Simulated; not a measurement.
# Sr2Sn2H2Ga2, PBE: a self-consistent calculation at fixed positions

Program: an electronic-structure code (development build), plane waves with its own PAW datasets. The cell is strained, with displaced atoms. It was generated, and needn't be a real material.

## Input

Lengths are in Å, energies in eV and positions fractional. Keys for the starting density, mixing and convergence are left out.

```yaml
crystal:
  lattice:
    - [6.565595, 3.777926, 0.078707]
    - [-2.216172, 3.8258, 0.003799]
    - [0.043372, 0.030121, 5.06688]
  atoms:
    - { symbol: Sr, position: [0.998887, 0.985791, 0.00864] }
    - { symbol: Sr, position: [0.501009, 0.500144, 0.002779] }
    - { symbol: Sn, position: [0.160391, 0.506879, 0.451618] }
    - { symbol: Sn, position: [0.667118, 0.999677, 0.438989] }
    - { symbol: H, position: [0.325733, 0.027848, 0.928009] }
    - { symbol: H, position: [0.831578, 0.474979, 0.942141] }
    - { symbol: Ga, position: [0.317534, 0.989229, 0.614221] }
    - { symbol: Ga, position: [0.825266, 0.473951, 0.611265] }
kpoints:
  mp_grid: { grid: [3, 4, 4], shift: [0.0, 0.5, 0.0] }
magnetization:
  spin_polarized: false
scf:
  occupations: { method: fermi_dirac }
  lower_state_search: "off"
hamiltonian:
  pseudopotentials: { kind: paw }
  xc: pbe
basis:
  ecutwfc: 420
```

## Result

- Free energy: -26738.0058 eV per cell, -3342.2507 eV per atom (its zero depends on the PAW datasets)
- Energy extrapolated to zero smearing: -26738.0042 eV per cell
- Valence electrons: 76
- k-points at the start of the run: 24
- Spin: not polarised

Electrons near each atom are the smooth valence density's integral over a sphere (radii in Å: Sr 1.40, Sn 1.40, H 0.66, Ga 1.40). The spheres may overlap, only waves up to 11 Å⁻¹ are summed, and the values aren't ionic charges.

| Atom | Electrons |
|---|---|
| Sr 1 | 8.05 |
| Sr 2 | 8.04 |
| Sn 3 | 12.43 |
| Sn 4 | 12.39 |
| H 5 | 0.70 |
| H 6 | 0.68 |
| Ga 7 | 12.27 |
| Ga 8 | 12.24 |

Long-wave Fourier components of the smooth valence density, as its integral over the cell times exp(-iG·r), in electrons:

| h k l | d, Å | Re | Im |
|---|---|---|---|
| 1 0 0 | 7.574 | 1.03 | 0.12 |
| 0 0 1 | 5.066 | -22.3 | 7.14 |
| 0 1 0 | 4.421 | 0.10 | -0.23 |
| 1 0 1 | 4.252 | 0.23 | 0.43 |
| 1 0 -1 | 4.171 | -1.94 | -0.07 |
| 1 -1 0 | 3.823 | -10.4 | -2.48 |
| 1 1 0 | 3.813 | -5.59 | -3.09 |
| 2 0 0 | 3.787 | -11.1 | -0.07 |
| 0 1 1 | 3.334 | 1.05 | -0.04 |
| 0 1 -1 | 3.328 | -0.62 | 1.14 |
| 1 -1 1 | 3.065 | 40.0 | -6.93 |
| 1 1 1 | 3.064 | 37.9 | -2.75 |
| 2 0 1 | 3.064 | 9.90 | -1.41 |
| 1 -1 -1 | 3.039 | 9.11 | 1.00 |

This state isn't known to be the ground state.
